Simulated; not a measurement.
# As3Ti4, r2SCAN: a self-consistent calculation at fixed positions

Program: an electronic-structure code (development build), plane waves with its own PAW datasets. The cell is a crystal's, with a point defect. It was generated, and needn't be a real material.

## Input

Lengths are in Å, energies in eV and positions fractional. Keys for the starting density, mixing and convergence are left out.

```yaml
crystal:
  lattice:
    - [1.807621, 3.137707, 0.018579]
    - [-1.745832, 3.102033, -0.029317]
    - [0.161403, -0.020892, 12.249425]
  atoms:
    - { symbol: As, position: [0.953764, 0.052842, 0.994502] }
    - { symbol: As, position: [0.347947, 0.306372, 0.758592] }
    - { symbol: As, position: [0.698845, 0.623648, 0.263676] }
    - { symbol: Ti, position: [0.365958, 0.346607, 0.120849] }
    - { symbol: Ti, position: [0.621734, 0.620352, 0.634327] }
    - { symbol: Ti, position: [0.371545, 0.374301, 0.380602] }
    - { symbol: Ti, position: [0.65079, 0.750356, 0.888157] }
kpoints:
  mp_grid: { grid: [6, 6, 2], shift: [0.0, 0.0, 0.0] }
magnetization:
  spin_polarized: false
scf:
  occupations: { method: fermi_dirac }
  lower_state_search: "off"
hamiltonian:
  pseudopotentials: { kind: paw }
  xc: r2scan
basis:
  ecutwfc: 500
```

## Result

- Free energy: -24614.5116 eV per cell, -3516.3588 eV per atom (its zero depends on the PAW datasets)
- Energy extrapolated to zero smearing: -24614.3728 eV per cell
- Valence electrons: 93
- k-points at the start of the run: 40
- Spin: not polarised

Electrons near each atom are the smooth valence density's integral over a sphere (radii in Å: As 1.40, Ti 1.40). The spheres may overlap, only waves up to 11 Å⁻¹ are summed, and the values aren't ionic charges.

| Atom | Electrons |
|---|---|
| As 1 | 14.67 |
| As 2 | 14.51 |
| As 3 | 14.46 |
| Ti 4 | 10.89 |
| Ti 5 | 10.66 |
| Ti 6 | 10.75 |
| Ti 7 | 11.23 |

Long-wave Fourier components of the smooth valence density, as its integral over the cell times exp(-iG·r), in electrons:

| h k l | d, Å | Re | Im |
|---|---|---|---|
| 0 0 1 | 12.246 | 15.2 | 0.81 |
| 0 0 2 | 6.123 | -11.5 | 4.62 |
| 0 0 3 | 4.082 | 15.5 | 0.08 |
| 1 1 0 | 3.119 | -7.68 | 1.74 |
| 1 0 0 | 3.114 | -19.2 | 4.67 |
| 0 0 4 | 3.062 | 1.28 | 0.08 |
| 0 1 0 | 3.061 | -15.8 | -4.65 |
| 1 0 1 | 3.033 | 12.8 | 0.52 |
| 1 1 -1 | 3.026 | 3.72 | 5.51 |
| 1 1 1 | 3.020 | 4.86 | -1.01 |
| 1 0 -1 | 3.002 | 7.11 | 4.99 |
| 0 1 -1 | 2.987 | 13.6 | -9.17 |
| 0 1 1 | 2.952 | 14.6 | 3.72 |
| 1 0 2 | 2.800 | 15.4 | 1.66 |

This state isn't known to be the ground state.
